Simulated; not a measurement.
# SrBi2O6RbSnNd3, r2SCAN +U: a self-consistent calculation at fixed positions

Program: an electronic-structure code (development build), plane waves with its own PAW datasets. The cell is a stack of two films. It was generated, and needn't be a real material.

## Input

Lengths are in Å, energies in eV and positions fractional. Keys for the starting density, mixing and convergence are left out.

```yaml
crystal:
  lattice:
    - [5.474647, -0.066238, 0.09454]
    - [-0.0675, 5.493028, -0.074382]
    - [0.198712, -0.153421, 11.11244]
  atoms:
    - { symbol: Sr, position: [0.823156, 0.491409, 0.231022] }
    - { symbol: Bi, position: [0.332106, 0.997448, 0.376681] }
    - { symbol: Bi, position: [0.326759, 0.992242, 0.08477] }
    - { symbol: O, position: [0.103559, 0.334122, 0.401066] }
    - { symbol: O, position: [0.086257, 0.317881, 0.060177] }
    - { symbol: O, position: [0.120339, 0.875181, 0.219974] }
    - { symbol: O, position: [0.531626, 0.692206, 0.406403] }
    - { symbol: O, position: [0.560833, 0.674016, 0.061765] }
    - { symbol: O, position: [0.557015, 0.146961, 0.226783] }
    - { symbol: Rb, position: [0.540197, 0.723594, 0.834378] }
    - { symbol: Sn, position: [0.021448, 0.269399, 0.606471] }
    - { symbol: Nd, position: [0.541482, 0.215468, 0.618782] }
    - { symbol: Nd, position: [0.034799, 0.741174, 0.616294] }
    - { symbol: Nd, position: [0.064799, 0.240836, 0.840246] }
kpoints:
  mp_grid: { grid: [4, 4, 2], shift: [0.5, 0.0, 0.0] }
magnetization:
  spin_polarized: false
scf:
  occupations: { method: fermi_dirac }
hamiltonian:
  pseudopotentials: { kind: paw }
  xc: r2scan
  hubbard:
    projectors: all-electron-ortho-atomic
    sites: [{ species: Nd, l: f, u_eff: 2.03 }]
basis:
  ecutwfc: 500
```

## Result

- Free energy: -63122.5696 eV per cell, -4508.7550 eV per atom (its zero depends on the PAW datasets)
- Energy extrapolated to zero smearing: -63122.3566 eV per cell
- Valence electrons: 141
- k-points at the start of the run: 16
- Spin: not polarised

Electrons near each atom are the smooth valence density's integral over a sphere (radii in Å: Sr 1.40, Bi 1.40, O 0.95, Rb 1.40, Sn 1.40, Nd 1.40). The spheres may overlap, only waves up to 11 Å⁻¹ are summed, and the values aren't ionic charges.

| Atom | Electrons |
|---|---|
| Sr 1 | 8.02 |
| Bi 2 | 12.91 |
| Bi 3 | 12.96 |
| O 4 | 5.53 |
| O 5 | 5.55 |
| O 6 | 5.72 |
| O 7 | 5.55 |
| O 8 | 5.54 |
| O 9 | 5.64 |
| Rb 10 | 7.55 |
| Sn 11 | 12.88 |
| Nd 12 | 11.76 |
| Nd 13 | 11.73 |
| Nd 14 | 11.63 |

Eigenvalues of the Hubbard occupation matrices (for one spin):

- Nd 12 4f: 0.00 0.01 0.01 0.01 0.01 0.78 0.95
- Nd 13 4f: 0.00 0.00 0.01 0.01 0.01 0.80 0.94
- Nd 14 4f: 0.00 0.00 0.01 0.02 0.03 0.73 0.96

Long-wave Fourier components of the smooth valence density, as its integral over the cell times exp(-iG·r), in electrons:

| h k l | d, Å | Re | Im |
|---|---|---|---|
| 0 0 1 | 11.104 | -12.1 | -5.20 |
| 0 0 2 | 5.552 | -3.15 | -18.7 |
| 0 1 0 | 5.490 | 13.5 | -15.3 |
| 1 0 0 | 5.471 | 4.28 | -22.7 |
| 1 0 1 | 4.976 | -13.0 | 14.2 |
| 0 1 -1 | 4.975 | -8.69 | 15.4 |
| 0 1 1 | 4.870 | 10.6 | -2.97 |
| 1 0 -1 | 4.842 | -0.42 | -15.1 |
| 1 0 2 | 3.966 | 0.77 | -18.5 |
| 0 1 -2 | 3.957 | 6.35 | 1.72 |
| 1 -1 0 | 3.922 | -9.19 | -5.13 |
| 0 1 2 | 3.853 | -6.76 | -0.47 |
| 1 0 -2 | 3.831 | -7.03 | 0.42 |
| 1 1 0 | 3.830 | -19.2 | -38.9 |

This state isn't known to be the ground state.
